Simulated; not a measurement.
# SnTl2As2S6, a composed functional: a self-consistent calculation at fixed positions

Program: an electronic-structure code (development build), plane waves with its own PAW datasets. The cell is a slab in vacuum. It was generated, and needn't be a real material.

## Input

Lengths are in Å, energies in eV and positions fractional. Keys for the starting density, mixing and convergence are left out.

```yaml
crystal:
  lattice:
    - [9.829336, 0.0, 0.0]
    - [-2.514472, -6.498487, 0.0]
    - [0.0, 0.0, 20.41111871]
  atoms:
    - { symbol: Sn, position: [0.111006, 0.005563, 0.44182737] }
    - { symbol: Tl, position: [0.769062, 0.282971, 0.45623164] }
    - { symbol: Tl, position: [0.456405, 0.592685, 0.41813662] }
    - { symbol: As, position: [0.408978, 0.100705, 0.57083088] }
    - { symbol: As, position: [0.149789, 0.449276, 0.51829723] }
    - { symbol: S, position: [0.35786, 0.122317, 0.44667761] }
    - { symbol: S, position: [0.575644, 0.416475, 0.58356031] }
    - { symbol: S, position: [0.509442, 0.874804, 0.55987529] }
    - { symbol: S, position: [0.850396, 0.797475, 0.41643969] }
    - { symbol: S, position: [0.011037, 0.17058, 0.5227981] }
    - { symbol: S, position: [0.004766, 0.664058, 0.53200358] }
kpoints:
  mp_grid: { grid: [2, 3, 1], shift: [0.0, 0.0, 0.0] }
magnetization:
  spin_polarized: false
scf:
  occupations: { method: fermi_dirac, width: 0.0126 }
  lower_state_search: "off"
hamiltonian:
  pseudopotentials: { kind: paw }
  xc:
    exchange: { pbe: { weight: 1.0, kappa: 0.762, mu: 0.2682 } }
    correlation: pbe
efield:
  axis: 3
  dipole_correction: true
basis:
  ecutwfc: 420
```

## Result

- Free energy: -44326.3553 eV per cell, -4029.6687 eV per atom (its zero depends on the PAW datasets)
- Energy extrapolated to zero smearing: -44326.3548 eV per cell
- Valence electrons: 106
- k-points at the start of the run: 4
- Spin: not polarised

Electrons near each atom are the smooth valence density's integral over a sphere (radii in Å: Sn 1.40, Tl 1.40, As 1.40, S 1.32). The spheres may overlap, only waves up to 11 Å⁻¹ are summed, and the values aren't ionic charges.

| Atom | Electrons |
|---|---|
| Sn 1 | 12.32 |
| Tl 2 | 11.10 |
| Tl 3 | 11.09 |
| As 4 | 14.09 |
| As 5 | 14.29 |
| S 6 | 5.31 |
| S 7 | 5.16 |
| S 8 | 5.25 |
| S 9 | 5.10 |
| S 10 | 5.70 |
| S 11 | 5.07 |

Long-wave Fourier components of the smooth valence density, as its integral over the cell times exp(-iG·r), in electrons:

| h k l | d, Å | Re | Im |
|---|---|---|---|
| 0 0 1 | 20.411 | -97.2 | -4.18 |
| 0 0 2 | 10.206 | 73.8 | 6.77 |
| 1 0 0 | 9.167 | -3.44 | -16.1 |
| 1 0 1 | 8.362 | 3.75 | 9.78 |
| 1 0 -1 | 8.362 | -1.89 | 21.1 |
| 1 0 2 | 6.820 | 0.31 | -3.79 |
| 1 0 -2 | 6.820 | 10.9 | -23.1 |
| 0 0 3 | 6.804 | -43.1 | -6.99 |
| 1 -1 0 | 6.528 | 1.45 | -7.13 |
| 0 1 0 | 6.498 | 2.82 | -14.8 |
| 1 -1 1 | 6.218 | 3.60 | -3.46 |
| 1 -1 -1 | 6.218 | -3.48 | 14.6 |
| 0 1 1 | 6.192 | 2.55 | 15.5 |
| 0 1 -1 | 6.192 | -7.01 | 13.7 |

This state isn't known to be the ground state.
